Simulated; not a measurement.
# NaFeZr2F11, PBE: a self-consistent calculation at fixed positions

Program: an electronic-structure code (development build), plane waves with its own PAW datasets. The cell is strained, with displaced atoms. It was generated, and needn't be a real material.

## Input

Lengths are in Å, energies in eV and positions fractional. Keys for the starting density, mixing and convergence are left out.

```yaml
crystal:
  lattice:
    - [4.772154, 3.451239, 0.060545]
    - [4.726594, -3.389899, 0.004723]
    - [3.539511, -0.034488, -7.052925]
  atoms:
    - { symbol: Na, position: [0.997465, 0.034438, 0.985951] }
    - { symbol: Fe, position: [0.013637, 0.975257, 0.507241] }
    - { symbol: Zr, position: [0.509041, 0.511741, 0.751801] }
    - { symbol: Zr, position: [0.497887, 0.502962, 0.216226] }
    - { symbol: F, position: [0.494063, 0.495007, 0.504795] }
    - { symbol: F, position: [0.328267, 0.675241, 0.001042] }
    - { symbol: F, position: [0.674406, 0.327901, 0.987187] }
    - { symbol: F, position: [0.222747, 0.266355, 0.365723] }
    - { symbol: F, position: [0.748904, 0.740749, 0.646569] }
    - { symbol: F, position: [0.27508, 0.269568, 0.885175] }
    - { symbol: F, position: [0.726652, 0.737158, 0.110008] }
    - { symbol: F, position: [0.212722, 0.803441, 0.693101] }
    - { symbol: F, position: [0.181555, 0.78819, 0.30776] }
    - { symbol: F, position: [0.775446, 0.189508, 0.305081] }
    - { symbol: F, position: [0.810542, 0.227523, 0.687765] }
kpoints:
  mp_grid: { grid: [4, 4, 3], shift: [0.0, 0.5, 0.5] }
magnetization:
  spin_polarized: false
scf:
  occupations: { method: fermi_dirac }
  lower_state_search: "off"
hamiltonian:
  pseudopotentials: { kind: paw }
  xc: pbe
basis:
  ecutwfc: 420
```

## Result

- Free energy: -23242.5892 eV per cell, -1549.5059 eV per atom (its zero depends on the PAW datasets)
- Energy extrapolated to zero smearing: -23242.5448 eV per cell
- Valence electrons: 126
- k-points at the start of the run: 24
- Spin: not polarised

Electrons near each atom are the smooth valence density's integral over a sphere (radii in Å: Na 1.40, Fe 1.40, Zr 1.40, F 0.96). The spheres may overlap, only waves up to 11 Å⁻¹ are summed, and the values aren't ionic charges.

| Atom | Electrons |
|---|---|
| Na 1 | 8.36 |
| Fe 2 | 15.27 |
| Zr 3 | 10.31 |
| Zr 4 | 10.08 |
| F 5 | 6.75 |
| F 6 | 6.76 |
| F 7 | 6.76 |
| F 8 | 6.67 |
| F 9 | 6.72 |
| F 10 | 6.72 |
| F 11 | 6.71 |
| F 12 | 6.74 |
| F 13 | 6.70 |
| F 14 | 6.69 |
| F 15 | 6.71 |

Long-wave Fourier components of the smooth valence density, as its integral over the cell times exp(-iG·r), in electrons:

| h k l | d, Å | Re | Im |
|---|---|---|---|
| 0 0 1 | 7.076 | -5.47 | 2.69 |
| 1 0 0 | 5.383 | -1.80 | -0.57 |
| 0 1 0 | 5.285 | -4.12 | 1.04 |
| 0 1 1 | 4.973 | -11.2 | -3.02 |
| 1 0 1 | 4.971 | -14.1 | 1.71 |
| 1 1 1 | 4.676 | -4.61 | -0.85 |
| 1 1 0 | 4.259 | 54.4 | -1.50 |
| 1 0 -1 | 3.821 | -9.51 | 1.84 |
| 0 1 -1 | 3.749 | -8.10 | -2.41 |
| 1 1 2 | 3.621 | 1.23 | -2.33 |
| 0 0 2 | 3.538 | 5.79 | -2.07 |
| 0 1 2 | 3.430 | 38.7 | 1.65 |
| 1 -1 0 | 3.420 | 34.2 | -0.34 |
| 1 0 2 | 3.403 | 36.1 | 1.34 |

This state isn't known to be the ground state.
